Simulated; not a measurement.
# Yb4Ge8Al8, PBE: a self-consistent calculation at fixed positions

Program: an electronic-structure code (development build), plane waves with its own PAW datasets. The cell is a crystal's, with a point defect. It was generated, and needn't be a real material.

## Input

Lengths are in Å, energies in eV and positions fractional. Keys for the starting density, mixing and convergence are left out.

```yaml
crystal:
  lattice:
    - [6.157315, 3.57679, 0.04]
    - [-4.153235, 7.237339, -0.016661]
    - [0.040797, 0.007314, 7.191299]
  atoms:
    - { symbol: Yb, position: [0.999075, 0.010436, 0.003022], spin: 1.0 }
    - { symbol: Yb, position: [0.998231, 0.49437, 0.008462], spin: 1.0 }
    - { symbol: Yb, position: [0.48664, 0.745882, 0.999715], spin: 1.0 }
    - { symbol: Yb, position: [0.497142, 0.259236, 0.990927], spin: 1.0 }
    - { symbol: Ge, position: [0.173497, 0.23619, 0.73217] }
    - { symbol: Ge, position: [0.16234, 0.745082, 0.711509] }
    - { symbol: Ge, position: [0.663932, 0.006739, 0.742971] }
    - { symbol: Ge, position: [0.668791, 0.503704, 0.74814] }
    - { symbol: Al, position: [0.340583, 0.495838, 0.261353] }
    - { symbol: Ge, position: [0.32694, 0.016508, 0.271505] }
    - { symbol: Ge, position: [0.847027, 0.237938, 0.268499] }
    - { symbol: Ge, position: [0.856909, 0.748189, 0.261964] }
    - { symbol: Al, position: [0.168547, 0.252902, 0.359187] }
    - { symbol: Al, position: [0.181488, 0.752492, 0.379912] }
    - { symbol: Al, position: [0.67117, 0.995517, 0.369639] }
    - { symbol: Al, position: [0.645417, 0.487162, 0.368949] }
    - { symbol: Al, position: [0.329389, 0.494001, 0.617436] }
    - { symbol: Al, position: [0.325976, 0.023295, 0.634397] }
    - { symbol: Al, position: [0.827392, 0.257696, 0.623393] }
    - { symbol: Ge, position: [0.867561, 0.763475, 0.644599] }
kpoints:
  mp_grid: { grid: [3, 2, 3], shift: [0.0, 0.0, 0.5] }
magnetization:
  spin_polarized: true
scf:
  occupations: { method: fermi_dirac }
hamiltonian:
  pseudopotentials: { kind: paw }
  xc: pbe
basis:
  ecutwfc: 420
```

## Result

- Free energy: -93843.5498 eV per cell, -4692.1775 eV per atom (its zero depends on the PAW datasets)
- Energy extrapolated to zero smearing: -93843.3246 eV per cell
- Valence electrons: 232
- k-points at the start of the run: 10
- Spin: collinear, with every site's spin moment under 0.01 μB

Electrons near each atom are the smooth valence density's integral over a sphere (radii in Å: Yb 1.40, Ge 1.40, Al 1.40). The spheres may overlap, only waves up to 11 Å⁻¹ are summed, and the values aren't ionic charges.

| Atom | Electrons |
|---|---|
| Yb 1 | 22.02 |
| Yb 2 | 22.03 |
| Yb 3 | 22.03 |
| Yb 4 | 22.04 |
| Ge 5 | 13.32 |
| Ge 6 | 13.44 |
| Ge 7 | 13.14 |
| Ge 8 | 13.13 |
| Al 9 | 2.51 |
| Ge 10 | 13.24 |
| Ge 11 | 13.26 |
| Ge 12 | 13.09 |
| Al 13 | 2.31 |
| Al 14 | 2.26 |
| Al 15 | 2.13 |
| Al 16 | 2.09 |
| Al 17 | 2.16 |
| Al 18 | 2.32 |
| Al 19 | 2.17 |
| Ge 20 | 13.10 |

Long-wave Fourier components of the smooth valence density, as its integral over the cell times exp(-iG·r), in electrons:

| h k l | d, Å | Re | Im |
|---|---|---|---|
| 0 1 0 | 8.344 | 11.3 | 6.23 |
| 0 0 1 | 7.191 | 59.7 | 18.4 |
| 1 0 0 | 7.120 | 15.3 | 12.6 |
| 0 1 -1 | 5.458 | 3.75 | -0.25 |
| 0 1 1 | 5.436 | -12.2 | -17.8 |
| 1 1 0 | 5.431 | -8.65 | -1.05 |
| 1 -1 0 | 5.402 | 5.56 | -16.1 |
| 1 0 1 | 5.088 | -5.60 | -8.18 |
| 1 0 -1 | 5.032 | -7.35 | 1.70 |
| 1 1 1 | 4.346 | -8.26 | -7.29 |
| 1 -1 1 | 4.342 | -3.57 | 18.1 |
| 1 1 -1 | 4.322 | 20.1 | -6.18 |
| 1 -1 -1 | 4.297 | -0.87 | -3.44 |
| 0 2 0 | 4.172 | -19.9 | -6.28 |

This state isn't known to be the ground state.
